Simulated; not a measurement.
# SmFe5, r2SCAN +U: a self-consistent calculation at fixed positions

Program: an electronic-structure code (development build), plane waves with its own PAW datasets. The cell is strained, with displaced atoms. It was generated, and needn't be a real material.

## Input

Lengths are in Å, energies in eV and positions fractional. Keys for the starting density, mixing and convergence are left out.

```yaml
crystal:
  lattice:
    - [4.773656, 0.122339, -0.028038]
    - [-2.280879, 4.365112, -0.046235]
    - [-0.023459, -0.058213, 4.108376]
  atoms:
    - { symbol: Sm, position: [0.014257, 0.999683, 0.013667], spin: 5.0 }
    - { symbol: Fe, position: [0.334447, 0.667096, 0.983378], spin: 4.0 }
    - { symbol: Fe, position: [0.665086, 0.345348, 0.993332], spin: 4.0 }
    - { symbol: Fe, position: [0.482296, 0.97722, 0.483701], spin: 4.0 }
    - { symbol: Fe, position: [0.511359, 0.508231, 0.472905], spin: 4.0 }
    - { symbol: Fe, position: [0.013723, 0.532185, 0.458149], spin: 4.0 }
kpoints:
  mp_grid: { grid: [4, 4, 5], shift: [0.5, 0.0, 0.5] }
magnetization:
  spin_polarized: true
scf:
  occupations: { method: fermi_dirac }
hamiltonian:
  pseudopotentials: { kind: paw }
  xc: r2scan
  hubbard:
    projectors: atomic
    sites:
      - { species: Fe, l: d, u_eff: 2.34 }
      - { species: Sm, l: f, u_eff: 4.85 }
basis:
  ecutwfc: 500
```

## Result

- Free energy: -30677.8345 eV per cell, -5112.9724 eV per atom (its zero depends on the PAW datasets)
- Energy extrapolated to zero smearing: -30677.7784 eV per cell
- Valence electrons: 96
- k-points at the start of the run: 40
- Spin: collinear
- Total spin moment of the cell: about 18.1 μB

Electrons near each atom are the smooth valence density's integral over a sphere (radii in Å: Sm 1.40, Fe 1.40). The spheres may overlap, only waves up to 11 Å⁻¹ are summed, and the values aren't ionic charges. The spin moments are the program's own, from other spheres that don't overlap.

| Atom | Electrons | Spin moment, μB |
|---|---|---|
| Sm 1 | 13.75 | 4.82 |
| Fe 2 | 15.97 | 2.74 |
| Fe 3 | 15.86 | 2.79 |
| Fe 4 | 15.88 | 2.81 |
| Fe 5 | 16.04 | 2.72 |
| Fe 6 | 15.98 | 2.76 |

Long-wave Fourier components of the smooth valence density, as its integral over the cell times exp(-iG·r), in electrons:

| h k l | d, Å | Re | Im |
|---|---|---|---|
| 0 1 0 | 4.421 | -16.3 | 5.99 |
| 1 0 0 | 4.287 | -15.7 | -2.75 |
| 1 -1 0 | 4.114 | -14.3 | -2.90 |
| 0 0 1 | 4.107 | -1.57 | -6.09 |
| 0 1 -1 | 3.051 | 7.19 | -6.17 |
| 1 0 -1 | 3.000 | 8.18 | 2.12 |
| 0 1 1 | 2.969 | 7.41 | -1.87 |
| 1 0 1 | 2.932 | 8.64 | -0.73 |
| 1 -1 1 | 2.912 | 7.85 | 0.60 |
| 1 -1 -1 | 2.901 | 9.81 | -0.76 |
| 1 1 0 | 2.564 | 18.3 | -2.35 |
| 1 -2 0 | 2.454 | 16.4 | 5.53 |
| 2 -1 0 | 2.385 | 16.3 | 1.02 |
| 0 2 0 | 2.210 | 24.3 | -1.33 |

This state isn't known to be the ground state. An open f shell has many self-consistent states, and a run often ends in a higher one.
